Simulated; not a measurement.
# W2C2, a composed functional: a self-consistent calculation at fixed positions

Program: an electronic-structure code (development build), plane waves with its own PAW datasets. The cell is strained, with displaced atoms. It was generated, and needn't be a real material.

## Input

Lengths are in Å, energies in eV and positions fractional. Keys for the starting density, mixing and convergence are left out.

```yaml
crystal:
  lattice:
    - [2.946178, 0.007722, 0.077325]
    - [-1.390881, 2.496301, 2.864375]
    - [1.541922, -2.454805, 2.904905]
  atoms:
    - { symbol: W, position: [0.986121, 0.028279, 0.993895] }
    - { symbol: W, position: [0.995543, 0.502587, 0.470825] }
    - { symbol: C, position: [0.627622, 0.387324, 0.082026] }
    - { symbol: C, position: [0.669472, 0.932989, 0.517984] }
kpoints:
  mp_grid: { grid: [5, 3, 3], shift: [0, 0, 0] }
magnetization:
  spin_polarized: false
scf:
  occupations: { method: fermi_dirac }
hamiltonian:
  pseudopotentials: { kind: paw }
  xc: { exchange: pbe, correlation: pbe, exx: { coeff: 0.313 } }
basis:
  ecutwfc: 420
```

## Result

The hybrid ran on the mesh above. Its free energy and density were then corrected to a 7×5×5 mesh, by adding the change that a PBE run showed between the two meshes.

- Free energy: -21267.4511 eV per cell, -5316.8628 eV per atom (its zero depends on the PAW datasets)
- Valence electrons: 36
- k-points at the start of the run: 23
- Spin: not polarised

Electrons near each atom are the smooth valence density's integral over a sphere (radii in Å: W 1.40, C 1.06). The spheres may overlap, only waves up to 11 Å⁻¹ are summed, and the values aren't ionic charges.

| Atom | Electrons |
|---|---|
| W 1 | 13.08 |
| W 2 | 12.92 |
| C 3 | 4.16 |
| C 4 | 4.13 |

Long-wave Fourier components of the smooth valence density, as its integral over the cell times exp(-iG·r), in electrons:

| h k l | d, Å | Re | Im |
|---|---|---|---|
| 0 1 0 | 3.786 | 0.30 | -2.17 |
| 0 0 1 | 3.732 | -0.23 | -2.41 |
| 0 1 1 | 2.881 | 9.31 | -1.02 |
| 1 0 1 | 2.679 | 0.38 | -0.46 |
| 1 -1 0 | 2.567 | -0.25 | 1.34 |
| 1 0 0 | 2.536 | 9.36 | 3.67 |
| 1 -1 1 | 2.526 | 10.3 | -0.52 |
| 0 1 -1 | 2.479 | 8.79 | -4.92 |
| 1 1 1 | 1.955 | 9.13 | -0.97 |
| 1 0 2 | 1.936 | 6.79 | 4.16 |
| 0 2 0 | 1.893 | 7.43 | 0.56 |
| 0 0 2 | 1.866 | 7.82 | 0.35 |
| 1 -2 0 | 1.865 | 7.19 | 3.34 |
| 1 -1 -1 | 1.856 | 7.01 | -1.53 |

This state isn't known to be the ground state.
